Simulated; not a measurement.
# Na6Al2P4, PBE: a self-consistent calculation at fixed positions

Program: an electronic-structure code (development build), plane waves with its own PAW datasets. The cell is strained, with displaced atoms. It was generated, and needn't be a real material.

## Input

Lengths are in Å, energies in eV and positions fractional. Keys for the starting density, mixing and convergence are left out.

```yaml
crystal:
  lattice:
    - [-0.040267, 0.151115, 6.197717]
    - [6.963747, 0.006709, -0.044879]
    - [3.508542, 6.633527, -2.957253]
  atoms:
    - { symbol: Na, position: [0.236953, 0.511108, 0.987494] }
    - { symbol: Na, position: [0.750086, 0.493824, 0.008759] }
    - { symbol: Al, position: [0.247639, 0.982554, 0.007694] }
    - { symbol: Al, position: [0.751146, 0.985998, 0.009624] }
    - { symbol: P, position: [0.081126, 0.089762, 0.205697] }
    - { symbol: P, position: [0.918907, 0.901281, 0.811209] }
    - { symbol: P, position: [0.387971, 0.298682, 0.780819] }
    - { symbol: P, position: [0.6075, 0.710357, 0.206482] }
    - { symbol: Na, position: [0.323444, 0.998933, 0.617776] }
    - { symbol: Na, position: [0.662546, 0.019198, 0.374431] }
    - { symbol: Na, position: [0.194641, 0.624629, 0.379099] }
    - { symbol: Na, position: [0.792046, 0.385308, 0.608309] }
kpoints:
  mp_grid: { grid: [3, 3, 3], shift: [0.5, 0.0, 0.0] }
magnetization:
  spin_polarized: false
scf:
  occupations: { method: fermi_dirac }
  lower_state_search: "off"
hamiltonian:
  pseudopotentials: { kind: paw }
  xc: pbe
basis:
  ecutwfc: 420
```

## Result

- Free energy: -13022.1586 eV per cell, -1085.1799 eV per atom (its zero depends on the PAW datasets)
- Energy extrapolated to zero smearing: -13022.1584 eV per cell
- Valence electrons: 80
- k-points at the start of the run: 14
- Spin: not polarised

Electrons near each atom are the smooth valence density's integral over a sphere (radii in Å: Na 1.40, Al 1.40, P 1.39). The spheres may overlap, only waves up to 11 Å⁻¹ are summed, and the values aren't ionic charges.

| Atom | Electrons |
|---|---|
| Na 1 | 8.29 |
| Na 2 | 8.29 |
| Al 3 | 2.16 |
| Al 4 | 2.22 |
| P 5 | 4.47 |
| P 6 | 4.54 |
| P 7 | 4.40 |
| P 8 | 4.56 |
| Na 9 | 8.24 |
| Na 10 | 8.21 |
| Na 11 | 8.26 |
| Na 12 | 8.23 |

Long-wave Fourier components of the smooth valence density, as the integral over the cell of the density times exp(-iG·r), in electrons:

| h k l | d, Å | Re | Im |
|---|---|---|---|
| 0 0 1 | 6.700 | 1.26 | -0.85 |
| 0 1 1 | 6.185 | -3.27 | 0.88 |
| 0 1 0 | 6.173 | -3.30 | 0.33 |
| 1 0 0 | 5.728 | -1.37 | -0.24 |
| 1 0 -1 | 5.519 | 1.51 | 0.44 |
| 1 -1 -1 | 4.657 | 0.78 | -0.04 |
| 1 1 0 | 4.598 | 0.70 | 0.29 |
| 1 -1 0 | 3.889 | -11.1 | -1.76 |
| 1 1 1 | 3.860 | 6.97 | 0.31 |
| 0 1 2 | 3.764 | -24.1 | -0.04 |
| 1 -1 -2 | 3.763 | 7.50 | 0.42 |
| 0 1 -1 | 3.755 | -22.1 | 2.14 |
| 1 1 -1 | 3.725 | -6.72 | 0.76 |
| 1 0 1 | 3.709 | 4.40 | 0.25 |

This state isn't known to be the ground state.
